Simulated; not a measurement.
# H2Y2C, PBE: a self-consistent calculation at fixed positions

Program: an electronic-structure code (development build), plane waves with its own PAW datasets. The cell matches entry 1531885 of the Crystallography Open Database, at 0.987 times its volume per atom.

## Input

Lengths are in Å, energies in eV and positions fractional. Keys for the starting density, mixing and convergence are left out.

```yaml
crystal:
  lattice:
    - [1.819969, 3.152276, 0.0]
    - [-1.819969, 3.152276, 0.0]
    - [0.0, 0.0, 5.971604]
  atoms:
    - { symbol: H, position: [0.3333, 0.3334, 0.607] }
    - { symbol: H, position: [0.6667, 0.6666, 0.393] }
    - { symbol: "Y", position: [0.3333, 0.3334, 0.2265] }
    - { symbol: "Y", position: [0.6667, 0.6666, 0.7735] }
    - { symbol: C, position: [0.0, 0.0, 0.0] }
kpoints:
  mp_grid: { grid: [6, 6, 3], shift: [0.0, 0.0, 0.5] }
magnetization:
  spin_polarized: false
scf:
  occupations: { method: fermi_dirac }
  lower_state_search: "off"
hamiltonian:
  pseudopotentials: { kind: paw }
  xc: pbe
basis:
  ecutwfc: 420
```

## Result

- Free energy: -7982.7702 eV per cell, -1596.5540 eV per atom (its zero depends on the PAW datasets)
- Energy extrapolated to zero smearing: -7982.7604 eV per cell
- Valence electrons: 28
- k-points at the start of the run: 34
- Spin: not polarised

Electrons near each atom are the smooth valence density's integral over a sphere (radii in Å: H 0.66, Y 1.40, C 1.06). The spheres may overlap, only waves up to 11 Å⁻¹ are summed, and the values aren't ionic charges.

| Atom | Electrons |
|---|---|
| H 1 | 0.68 |
| H 2 | 0.68 |
| Y 3 | 8.97 |
| Y 4 | 8.97 |
| C 5 | 3.68 |

Long-wave Fourier components of the smooth valence density, as its integral over the cell times exp(-iG·r), in electrons:

| h k l | d, Å | Re | Im |
|---|---|---|---|
| 0 0 1 | 5.972 | 4.88 | 0.00 |
| 0 1 0 | 3.152 | -3.78 | 0.00 |
| 1 0 0 | 3.152 | -3.77 | 0.00 |
| 1 1 0 | 3.152 | -3.77 | 0.00 |
| 0 0 2 | 2.986 | -7.23 | 0.00 |
| 0 1 1 | 2.788 | -5.33 | 0.00 |
| 0 1 -1 | 2.788 | 9.67 | 0.00 |
| 1 0 1 | 2.788 | -5.34 | 0.00 |
| 1 0 -1 | 2.788 | 9.67 | 0.00 |
| 1 1 1 | 2.788 | 9.67 | 0.00 |
| 1 1 -1 | 2.788 | -5.34 | 0.00 |
| 0 1 2 | 2.168 | 1.88 | 0.00 |
| 0 1 -2 | 2.168 | 7.03 | 0.00 |
| 1 0 2 | 2.168 | 1.87 | 0.00 |

This state isn't known to be the ground state.
